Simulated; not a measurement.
# Cs2H6B6, PBE: a self-consistent calculation at fixed positions

Program: an electronic-structure code (development build), plane waves with its own PAW datasets. The cell is strained, with displaced atoms. It was generated, and needn't be a real material.

## Input

Lengths are in Å, energies in eV and positions fractional. Keys for the starting density, mixing and convergence are left out.

```yaml
crystal:
  lattice:
    - [0.140196, 4.773069, 4.939904]
    - [4.813685, 0.096051, 4.984049]
    - [4.932867, 4.936396, -0.023131]
  atoms:
    - { symbol: Cs, position: [0.247837, 0.246214, 0.251595] }
    - { symbol: Cs, position: [0.760865, 0.745368, 0.749589] }
    - { symbol: H, position: [0.760807, 0.240285, 0.241095] }
    - { symbol: H, position: [0.243671, 0.753296, 0.245863] }
    - { symbol: H, position: [0.240571, 0.754535, 0.756815] }
    - { symbol: H, position: [0.753931, 0.244634, 0.751838] }
    - { symbol: H, position: [0.248634, 0.238516, 0.758695] }
    - { symbol: H, position: [0.755353, 0.762966, 0.241154] }
    - { symbol: B, position: [0.868771, 0.12514, 0.130319] }
    - { symbol: B, position: [0.124163, 0.879287, 0.12283] }
    - { symbol: B, position: [0.120655, 0.875503, 0.873127] }
    - { symbol: B, position: [0.874012, 0.119896, 0.870635] }
    - { symbol: B, position: [0.127979, 0.12697, 0.868379] }
    - { symbol: B, position: [0.874137, 0.871103, 0.126552] }
kpoints:
  mp_grid: { grid: [4, 3, 3], shift: [0.0, 0.5, 0.0] }
magnetization:
  spin_polarized: false
scf:
  occupations: { method: fermi_dirac }
  lower_state_search: "off"
hamiltonian:
  pseudopotentials: { kind: paw }
  xc: pbe
basis:
  ecutwfc: 420
```

## Result

- Free energy: -12375.9610 eV per cell, -883.9972 eV per atom (its zero depends on the PAW datasets)
- Energy extrapolated to zero smearing: -12375.9610 eV per cell
- Valence electrons: 42
- k-points at the start of the run: 19
- Spin: not polarised

Electrons near each atom are the smooth valence density's integral over a sphere (radii in Å: Cs 1.40, H 0.66, B 1.15). The spheres may overlap, only waves up to 11 Å⁻¹ are summed, and the values aren't ionic charges.

| Atom | Electrons |
|---|---|
| Cs 1 | 6.68 |
| Cs 2 | 6.68 |
| H 3 | 0.87 |
| H 4 | 0.81 |
| H 5 | 0.83 |
| H 6 | 0.82 |
| H 7 | 0.81 |
| H 8 | 0.84 |
| B 9 | 3.67 |
| B 10 | 3.66 |
| B 11 | 3.73 |
| B 12 | 3.65 |
| B 13 | 3.53 |
| B 14 | 3.63 |

Long-wave Fourier components of the smooth valence density, as its integral over the cell times exp(-iG·r), in electrons:

| h k l | d, Å | Re | Im |
|---|---|---|---|
| 0 0 1 | 5.731 | 10.6 | 0.09 |
| 1 1 1 | 5.695 | 10.1 | 0.23 |
| 0 1 0 | 5.539 | 10.7 | 0.02 |
| 1 0 0 | 5.473 | 11.0 | 0.10 |
| 1 1 0 | 4.973 | -0.52 | 0.27 |
| 1 0 1 | 4.801 | -0.39 | 0.45 |
| 0 1 1 | 4.798 | -0.45 | -0.08 |
| 1 1 2 | 3.489 | 9.39 | -0.08 |
| 0 1 -1 | 3.478 | 9.60 | 0.30 |
| 1 2 1 | 3.461 | 9.43 | 0.30 |
| 1 0 -1 | 3.445 | 9.28 | -0.19 |
| 2 1 1 | 3.430 | 9.24 | -0.03 |
| 1 -1 0 | 3.306 | 8.88 | -0.41 |
| 1 1 -1 | 3.002 | 1.99 | 0.09 |

This state isn't known to be the ground state.
